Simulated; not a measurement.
# Cu4Y2, r2SCAN0: a self-consistent calculation at fixed positions

Program: an electronic-structure code (development build), plane waves with its own PAW datasets. The cell is a known structure type with other elements put in, then strained and with its atoms displaced. It was generated, and needn't be a real material.

## Input

Lengths are in Å, energies in eV and positions fractional. Keys for the starting density, mixing and convergence are left out.

```yaml
crystal:
  lattice:
    - [0.011336, 3.7314, 3.710789]
    - [3.74838, 0.013368, 3.708757]
    - [3.724153, 3.705141, 0.037595]
  atoms:
    - { symbol: Cu, position: [0.641728, 0.667746, 0.627791] }
    - { symbol: Cu, position: [0.165883, 0.646869, 0.636589] }
    - { symbol: Cu, position: [0.61132, 0.714741, 0.090632] }
    - { symbol: Cu, position: [0.642824, 0.105061, 0.606163] }
    - { symbol: "Y", position: [0.998964, 0.96908, 0.048533] }
    - { symbol: "Y", position: [0.200791, 0.235791, 0.322957] }
kpoints:
  mp_grid: { grid: [3, 3, 3], shift: [0, 0, 0] }
magnetization:
  spin_polarized: false
scf:
  occupations: { method: cold, width: 0.089 }
hamiltonian:
  pseudopotentials: { kind: paw }
  xc: r2scan0
basis:
  ecutwfc: 500
```

## Result

The hybrid ran on the mesh above. Its free energy and density were then corrected to a 4×4×4 mesh, by adding the change that an r2SCAN run showed between the two meshes.

- Free energy: -34234.0747 eV per cell, -5705.6791 eV per atom (its zero depends on the PAW datasets)
- Valence electrons: 98
- k-points at the start of the run: 14
- Spin: not polarised

Electrons near each atom are the smooth valence density's integral over a sphere (radii in Å: Cu 1.40, Y 1.40). The spheres may overlap, only waves up to 11 Å⁻¹ are summed, and the values aren't ionic charges.

| Atom | Electrons |
|---|---|
| Cu 1 | 18.73 |
| Cu 2 | 18.66 |
| Cu 3 | 18.70 |
| Cu 4 | 18.77 |
| Y 5 | 8.92 |
| Y 6 | 8.91 |

Long-wave Fourier components of the smooth valence density, as its integral over the cell times exp(-iG·r), in electrons:

| h k l | d, Å | Re | Im |
|---|---|---|---|
| 1 1 1 | 4.309 | -17.3 | -13.8 |
| 1 0 0 | 4.292 | -15.7 | 15.3 |
| 0 1 0 | 4.288 | -0.95 | 27.9 |
| 0 0 1 | 4.251 | -17.7 | 17.1 |
| 0 1 1 | 3.731 | -5.86 | 1.16 |
| 1 0 1 | 3.711 | -1.61 | -2.38 |
| 1 1 0 | 3.691 | -6.84 | 0.43 |
| 1 2 1 | 2.636 | 5.19 | -12.5 |
| 1 -1 0 | 2.636 | 6.04 | 15.5 |
| 2 1 1 | 2.631 | 13.5 | 14.1 |
| 1 1 2 | 2.626 | 6.48 | -1.45 |
| 1 0 -1 | 2.611 | 7.14 | 4.24 |
| 0 1 -1 | 2.603 | 11.0 | 9.50 |
| 1 2 2 | 2.252 | 15.6 | -21.2 |

This state isn't known to be the ground state.
